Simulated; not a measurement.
# Be4La2N4, PBE: a self-consistent calculation at fixed positions

Program: an electronic-structure code (development build), plane waves with its own PAW datasets. The cell is a known structure type with other elements put in, then strained and with its atoms displaced. It was generated, and needn't be a real material.

## Input

Lengths are in Å, energies in eV and positions fractional. Keys for the starting density, mixing and convergence are left out.

```yaml
crystal:
  lattice:
    - [-2.699675, 2.949553, 3.518247]
    - [3.094863, -3.076316, 3.906798]
    - [2.571079, 2.94772, -3.612611]
  atoms:
    - { symbol: Be, position: [0.876045, 0.353093, 0.242617] }
    - { symbol: Be, position: [0.373814, 0.112772, 0.482478] }
    - { symbol: Be, position: [0.117649, 0.631276, 0.759906] }
    - { symbol: Be, position: [0.58371, 0.833844, 0.46465] }
    - { symbol: La, position: [0.241068, 0.264891, 0.008995] }
    - { symbol: La, position: [0.759261, 0.759791, 0.013857] }
    - { symbol: "N", position: [0.296501, 0.812735, 0.171032] }
    - { symbol: "N", position: [0.826252, 0.675718, 0.50442] }
    - { symbol: "N", position: [0.678757, 0.166216, 0.82272] }
    - { symbol: "N", position: [0.199924, 0.363836, 0.515068] }
kpoints:
  mp_grid: { grid: [4, 4, 5], shift: [0.0, 0.0, 0.0] }
magnetization:
  spin_polarized: false
scf:
  occupations: { method: fermi_dirac }
  lower_state_search: "off"
hamiltonian:
  pseudopotentials: { kind: paw }
  xc: pbe
basis:
  ecutwfc: 420
```

## Result

- Free energy: -14416.3887 eV per cell, -1441.6389 eV per atom (its zero depends on the PAW datasets)
- Energy extrapolated to zero smearing: -14416.3503 eV per cell
- Valence electrons: 50
- k-points at the start of the run: 42
- Spin: not polarised

Electrons near each atom are the smooth valence density's integral over a sphere (radii in Å: Be 1.31, La 1.40, N 1.02). The spheres may overlap, only waves up to 11 Å⁻¹ are summed, and the values aren't ionic charges.

| Atom | Electrons |
|---|---|
| Be 1 | 3.13 |
| Be 2 | 3.46 |
| Be 3 | 3.37 |
| Be 4 | 3.51 |
| La 5 | 8.30 |
| La 6 | 8.29 |
| N 7 | 5.09 |
| N 8 | 4.91 |
| N 9 | 4.93 |
| N 10 | 4.93 |

Long-wave Fourier components of the smooth valence density, as its integral over the cell times exp(-iG·r), in electrons:

| h k l | d, Å | Re | Im |
|---|---|---|---|
| 0 1 0 | 4.726 | -1.21 | 1.05 |
| 0 1 -1 | 4.675 | -0.90 | -0.47 |
| 1 0 0 | 4.542 | 0.85 | -0.69 |
| 1 0 -1 | 4.274 | 2.88 | 0.35 |
| 1 -1 0 | 4.161 | 6.51 | 1.12 |
| 0 0 1 | 3.991 | 5.60 | -0.60 |
| 1 1 -1 | 3.696 | 7.97 | 0.30 |
| 1 -1 1 | 2.945 | 0.18 | 0.04 |
| 0 2 -1 | 2.908 | -12.5 | -0.75 |
| 1 -1 -1 | 2.819 | 0.97 | 0.69 |
| 1 1 0 | 2.787 | -9.66 | 2.23 |
| 1 1 -2 | 2.642 | -11.8 | 0.30 |
| 2 0 -1 | 2.639 | -8.72 | -1.70 |
| 1 -2 1 | 2.563 | 7.46 | 0.63 |

This state isn't known to be the ground state.
